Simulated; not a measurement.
# CuSe2, a composed functional: a self-consistent calculation at fixed positions

Program: an electronic-structure code (development build), plane waves with its own PAW datasets. The cell is a known structure type with other elements put in, at an estimated volume. It was generated, and needn't be a real material.

## Input

Lengths are in Å, energies in eV and positions fractional. Keys for the starting density, mixing and convergence are left out.

```yaml
crystal:
  lattice:
    - [1.774426, 3.073393, 0.0]
    - [-1.774426, 3.073393, 0.0]
    - [0.0, 0.0, 5.713921]
  atoms:
    - { symbol: Cu, position: [0.0, 0.0, 0.0], spin: 1.0 }
    - { symbol: Se, position: [0.3333, 0.3334, 0.249] }
    - { symbol: Se, position: [0.6667, 0.6666, 0.751] }
kpoints:
  mp_grid: { grid: [4, 4, 2], shift: [0, 0, 0] }
magnetization:
  spin_polarized: true
scf:
  occupations: { method: methfessel_paxton, width: 0.2716 }
hamiltonian:
  pseudopotentials: { kind: paw }
  xc:
    exchange: pbe
    correlation: pbe
    exx: { coeff: 0.39, omega: 0.206 }
basis:
  ecutwfc: 420
```

## Result

The hybrid ran on the mesh above. Its free energy and density were then corrected to a 6×6×3 mesh, by adding the change that a PBE run showed between the two meshes.

- Free energy: -17565.1703 eV per cell, -5855.0568 eV per atom (its zero depends on the PAW datasets)
- Valence electrons: 51
- k-points at the start of the run: 14
- Spin: collinear, with every site's spin moment under 0.01 μB

Electrons near each atom are the smooth valence density's integral over a sphere (radii in Å: Cu 1.40, Se 1.40). The spheres may overlap, only waves up to 11 Å⁻¹ are summed, and the values aren't ionic charges.

| Atom | Electrons |
|---|---|
| Cu 1 | 18.70 |
| Se 2 | 14.79 |
| Se 3 | 14.79 |

Long-wave Fourier components of the smooth valence density, as the integral over the cell of the density times exp(-iG·r), in electrons:

| h k l | d, Å | Re | Im |
|---|---|---|---|
| 0 0 1 | 5.714 | 17.6 | 0.00 |
| 0 1 0 | 3.073 | 3.76 | 0.00 |
| 1 0 0 | 3.073 | 3.78 | 0.00 |
| 1 1 0 | 3.073 | 3.78 | 0.00 |
| 0 0 2 | 2.857 | -6.67 | 0.00 |
| 0 1 1 | 2.707 | -3.63 | 0.00 |
| 0 1 -1 | 2.707 | 31.2 | 0.00 |
| 1 1 1 | 2.707 | 31.2 | 0.00 |
| 1 1 -1 | 2.707 | -3.63 | 0.00 |
| 1 0 1 | 2.707 | -3.63 | 0.00 |
| 1 0 -1 | 2.707 | 31.2 | 0.00 |
| 0 1 2 | 2.092 | 19.7 | 0.00 |
| 0 1 -2 | 2.092 | 20.1 | 0.00 |
| 1 1 2 | 2.092 | 20.1 | 0.00 |

This state isn't known to be the ground state.
